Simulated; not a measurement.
# Np2O2S2, PBE: a self-consistent calculation at fixed positions

Program: an electronic-structure code (development build), plane waves with its own PAW datasets. The cell matches entry 9009174 of the Crystallography Open Database, at 1.017 times its volume per atom.

## Input

Lengths are in Å, energies in eV and positions fractional. Keys for the starting density, mixing and convergence are left out.

```yaml
crystal:
  lattice:
    - [3.847115, 0.0, 0.0]
    - [0.0, 3.847115, 0.0]
    - [0.0, 0.0, 6.692472]
  atoms:
    - { symbol: Np, position: [0.0, 0.5, 0.2] }
    - { symbol: Np, position: [0.5, 0.0, 0.8] }
    - { symbol: O, position: [0.0, 0.0, 0.0] }
    - { symbol: O, position: [0.5, 0.5, 0.0] }
    - { symbol: S, position: [0.0, 0.5, 0.638] }
    - { symbol: S, position: [0.5, 0.0, 0.362] }
kpoints:
  mp_grid: { grid: [5, 5, 3], shift: [0.0, 0.0, 0.5] }
magnetization:
  spin_polarized: false
scf:
  occupations: { method: fermi_dirac }
  lower_state_search: "off"
hamiltonian:
  pseudopotentials: { kind: paw }
  xc: pbe
basis:
  ecutwfc: 420
```

## Result

- Free energy: -32075.2706 eV per cell, -5345.8784 eV per atom (its zero depends on the PAW datasets)
- Energy extrapolated to zero smearing: -32074.8658 eV per cell
- Valence electrons: 54
- k-points at the start of the run: 12
- Spin: not polarised

Electrons near each atom are the smooth valence density's integral over a sphere (radii in Å: Np 1.40, O 0.95, S 1.32). The spheres may overlap, only waves up to 11 Å⁻¹ are summed, and the values aren't ionic charges.

| Atom | Electrons |
|---|---|
| Np 1 | 12.03 |
| Np 2 | 12.03 |
| O 3 | 5.71 |
| O 4 | 5.71 |
| S 5 | 5.36 |
| S 6 | 5.36 |

Long-wave Fourier components of the smooth valence density, as the integral over the cell of the density times exp(-iG·r), in electrons:

| h k l | d, Å | Re | Im |
|---|---|---|---|
| 0 0 1 | 6.692 | 12.3 | 0.00 |
| 0 0 2 | 3.346 | -3.68 | 0.00 |
| 0 1 1 | 3.335 | 0.00 | 9.37 |
| 0 1 -1 | 3.335 | 0.00 | -9.37 |
| 1 0 1 | 3.335 | 0.00 | -9.37 |
| 1 0 -1 | 3.335 | 0.00 | 9.37 |
| 1 1 0 | 2.720 | -7.12 | 0.00 |
| 1 -1 0 | 2.720 | -7.12 | 0.00 |
| 0 1 2 | 2.525 | 0.00 | 9.39 |
| 0 1 -2 | 2.525 | 0.00 | -9.39 |
| 1 0 2 | 2.525 | 0.00 | -9.39 |
| 1 0 -2 | 2.525 | 0.00 | 9.39 |
| 1 1 1 | 2.520 | 7.22 | 0.00 |
| 1 1 -1 | 2.520 | 7.22 | 0.00 |

This state isn't known to be the ground state.
